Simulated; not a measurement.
# BaTiO3, a composed functional: a self-consistent calculation at fixed positions

Program: an electronic-structure code (development build), plane waves with its own PAW datasets. The cell matches entry 2100859 of the Crystallography Open Database, at 0.976 times its volume per atom.

## Input

Lengths are in Å, energies in eV and positions fractional. Keys for the starting density, mixing and convergence are left out.

```yaml
crystal:
  lattice:
    - [3.96699135, 0.0, 0.0]
    - [0.0, 3.96699135, 0.0]
    - [0.0, 0.0, 3.98504207]
  atoms:
    - { symbol: Ba, position: [0.0, 0.0, 0.0] }
    - { symbol: Ti, position: [0.5, 0.5, 0.49] }
    - { symbol: O, position: [0.5, 0.5, 0.019] }
    - { symbol: O, position: [0.5, 0.0, 0.517] }
    - { symbol: O, position: [0.0, 0.5, 0.517] }
kpoints:
  mp_grid: { grid: [5, 5, 5], shift: [0.5, 0.5, 0.5] }
magnetization:
  spin_polarized: false
scf:
  occupations: { method: fermi_dirac }
  lower_state_search: "off"
hamiltonian:
  pseudopotentials: { kind: paw }
  xc: { exchange: b88, correlation: pbe }
basis:
  ecutwfc: 420
```

## Result

- Free energy: -10192.3887 eV per cell, -2038.4777 eV per atom (its zero depends on the PAW datasets)
- Energy extrapolated to zero smearing: -10192.3887 eV per cell
- Valence electrons: 40
- k-points at the start of the run: 18
- Spin: not polarised

Electrons near each atom are the smooth valence density's integral over a sphere (radii in Å: Ba 1.40, Ti 1.40, O 0.95). The spheres may overlap, only waves up to 11 Å⁻¹ are summed, and the values aren't ionic charges.

| Atom | Electrons |
|---|---|
| Ba 1 | 7.47 |
| Ti 2 | 11.87 |
| O 3 | 5.73 |
| O 4 | 5.72 |
| O 5 | 5.72 |

Long-wave Fourier components of the smooth valence density, as its integral over the cell times exp(-iG·r), in electrons:

| h k l | d, Å | Re | Im |
|---|---|---|---|
| 0 0 1 | 3.985 | -8.50 | -0.07 |
| 0 1 0 | 3.967 | -8.52 | 0.00 |
| 1 0 0 | 3.967 | -8.52 | 0.00 |
| 0 1 1 | 2.811 | 5.52 | 0.97 |
| 0 1 -1 | 2.811 | 5.52 | -0.97 |
| 1 0 1 | 2.811 | 5.52 | 0.97 |
| 1 0 -1 | 2.811 | 5.52 | -0.97 |
| 1 1 0 | 2.805 | 5.47 | 0.00 |
| 1 -1 0 | 2.805 | 5.47 | 0.00 |
| 1 1 1 | 2.294 | 6.91 | -1.57 |
| 1 1 -1 | 2.294 | 6.91 | 1.57 |
| 1 -1 1 | 2.294 | 6.91 | -1.57 |
| 1 -1 -1 | 2.294 | 6.91 | 1.57 |
| 0 0 2 | 1.992 | 14.5 | -1.44 |

This state isn't known to be the ground state.
